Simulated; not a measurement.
# O5P3, a composed functional: a self-consistent calculation at fixed positions

Program: an electronic-structure code (development build), plane waves with its own PAW datasets. The cell is a known structure type with other elements put in, at an estimated volume. It was generated, and needn't be a real material.

## Input

Lengths are in Å, energies in eV and positions fractional. Keys for the starting density, mixing and convergence are left out.

```yaml
crystal:
  lattice:
    - [0.0, 2.621117, 0.0]
    - [0.0, 0.0, 4.413766]
    - [6.455746, 1.310558, -2.206883]
  atoms:
    - { symbol: O, position: [0.1047, 0.9721, 0.7906] }
    - { symbol: O, position: [0.8953, 0.1815, 0.2094] }
    - { symbol: O, position: [0.5, 0.515, 0.0] }
    - { symbol: P, position: [0.6809, 0.7771, 0.6382] }
    - { symbol: P, position: [0.3191, 0.1389, 0.3618] }
    - { symbol: P, position: [0.0, 0.311, 0.0] }
    - { symbol: O, position: [0.7735, 0.9455, 0.453] }
    - { symbol: O, position: [0.2265, 0.4925, 0.547] }
kpoints:
  mp_grid: { grid: [7, 4, 3], shift: [0.5, 0.0, 0.5] }
magnetization:
  spin_polarized: false
scf:
  occupations: { method: cold, width: 0.0567 }
  lower_state_search: "off"
hamiltonian:
  pseudopotentials: { kind: paw }
  xc: { exchange: { b88: 0.35, rpw86: 0.65 }, correlation: pbesol }
basis:
  ecutwfc: 420
```

## Result

- Free energy: -5153.1678 eV per cell, -644.1460 eV per atom (its zero depends on the PAW datasets)
- Energy extrapolated to zero smearing: -5153.1667 eV per cell
- Valence electrons: 45
- k-points at the start of the run: 43
- Spin: not polarised

Electrons near each atom are the smooth valence density's integral over a sphere (radii in Å: O 0.95, P 1.39). The spheres may overlap, only waves up to 11 Å⁻¹ are summed, and the values aren't ionic charges.

| Atom | Electrons |
|---|---|
| O 1 | 6.05 |
| O 2 | 6.05 |
| O 3 | 6.02 |
| P 4 | 7.62 |
| P 5 | 7.62 |
| P 6 | 8.07 |
| O 7 | 6.04 |
| O 8 | 6.04 |

Long-wave Fourier components of the smooth valence density, as its integral over the cell times exp(-iG·r), in electrons:

| h k l | d, Å | Re | Im |
|---|---|---|---|
| 0 0 1 | 6.456 | -3.37 | 0.00 |
| 0 1 0 | 4.176 | 3.04 | -3.54 |
| 0 1 -1 | 4.176 | 3.04 | -3.54 |
| 0 0 2 | 3.228 | 5.30 | 0.00 |
| 0 1 1 | 3.081 | -10.7 | -4.43 |
| 0 1 -2 | 3.081 | -10.7 | -4.43 |
| 1 0 0 | 2.569 | 3.45 | 0.00 |
| 1 0 1 | 2.569 | 3.45 | 0.00 |
| 1 1 0 | 2.254 | 6.72 | 2.12 |
| 1 -1 1 | 2.254 | 6.72 | -2.12 |
| 1 0 2 | 2.239 | -7.14 | 0.00 |
| 1 0 -1 | 2.239 | -7.14 | 0.00 |
| 0 1 2 | 2.229 | -9.74 | 7.69 |
| 0 1 -3 | 2.229 | -9.74 | 7.69 |

This state isn't known to be the ground state.
